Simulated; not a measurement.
# Mn2Sb2S4Nb2, a composed functional +U: a self-consistent calculation at fixed positions

Program: an electronic-structure code (development build), plane waves with its own PAW datasets. The cell is a known structure type with other elements put in, at an estimated volume. It was generated, and needn't be a real material.

## Input

Lengths are in Å, energies in eV and positions fractional. Keys for the starting density, mixing and convergence are left out.

```yaml
crystal:
  lattice:
    - [0.0, 3.62744149, 0.0]
    - [5.96692359, -1.81372025, 0.0]
    - [0.15757267, 0.0, -9.0274303]
  atoms:
    - { symbol: Mn, position: [0.0, 0.0, 0.5] }
    - { symbol: Sb, position: [0.291, 0.582, 0.8094] }
    - { symbol: Sb, position: [0.709, 0.418, 0.1906] }
    - { symbol: S, position: [0.924, 0.848, 0.757] }
    - { symbol: S, position: [0.076, 0.152, 0.243] }
    - { symbol: Nb, position: [0.366, 0.732, 0.4299] }
    - { symbol: Nb, position: [0.634, 0.268, 0.5701] }
    - { symbol: S, position: [0.36, 0.72, 0.04884] }
    - { symbol: S, position: [0.64, 0.28, 0.95116] }
    - { symbol: Mn, position: [0.0, 0.0, 0.0] }
kpoints:
  mp_grid: { grid: [5, 3, 2], shift: [0.5, 0.0, 0.0] }
magnetization:
  spin_polarized: false
scf:
  occupations: { method: fermi_dirac, width: 0.1243 }
  lower_state_search: "off"
hamiltonian:
  pseudopotentials: { kind: paw }
  xc:
    exchange: { pbe: { weight: 1.0, kappa: 0.852, mu: 0.2674 } }
    correlation: pbe
  hubbard:
    projectors: all-electron-ortho-atomic
    sites:
      - { species: Mn, l: d, u_eff: 4.78 }
      - { species: Nb, l: d, u_eff: 2.77 }
basis:
  ecutwfc: 420
```

## Result

- Free energy: -33678.0636 eV per cell, -3367.8064 eV per atom (its zero depends on the PAW datasets)
- Energy extrapolated to zero smearing: -33677.8910 eV per cell
- Valence electrons: 110
- k-points at the start of the run: 16
- Spin: not polarised

Electrons near each atom are the smooth valence density's integral over a sphere (radii in Å: Mn 1.40, Sb 1.40, S 1.32, Nb 1.40). The spheres may overlap, only waves up to 11 Å⁻¹ are summed, and the values aren't ionic charges.

| Atom | Electrons |
|---|---|
| Mn 1 | 14.93 |
| Sb 2 | 13.25 |
| Sb 3 | 13.25 |
| S 4 | 5.51 |
| S 5 | 5.51 |
| Nb 6 | 11.10 |
| Nb 7 | 11.10 |
| S 8 | 5.52 |
| S 9 | 5.52 |
| Mn 10 | 14.56 |

Eigenvalues of the Hubbard occupation matrices (for one spin):

- Mn 1 3d: 0.24 0.29 0.79 0.84 0.85
- Nb 6 4d: 0.15 0.20 0.47 0.59 0.64
- Nb 7 4d: 0.15 0.20 0.47 0.59 0.64
- Mn 10 3d: 0.11 0.14 0.90 0.92 0.96

Long-wave Fourier components of the smooth valence density, as its integral over the cell times exp(-iG·r), in electrons:

| h k l | d, Å | Re | Im |
|---|---|---|---|
| 0 0 1 | 9.027 | -0.51 | 0.00 |
| 0 1 0 | 5.966 | 6.36 | 0.00 |
| 0 1 1 | 5.018 | -14.1 | 0.00 |
| 0 1 -1 | 4.938 | 0.20 | 0.00 |
| 0 0 2 | 4.514 | 19.3 | 0.00 |
| 0 1 2 | 3.630 | 14.3 | 0.00 |
| 0 1 -2 | 3.570 | 45.5 | 0.00 |
| 1 0 0 | 3.471 | 9.10 | 0.00 |
| 1 -1 0 | 3.471 | 9.11 | 0.00 |
| 1 0 1 | 3.245 | 12.0 | 0.00 |
| 1 -1 -1 | 3.245 | 12.0 | 0.00 |
| 1 0 -1 | 3.234 | -4.67 | 0.00 |
| 1 -1 1 | 3.234 | -4.68 | 0.00 |
| 0 0 3 | 3.009 | -17.0 | 0.00 |

This state isn't known to be the ground state.
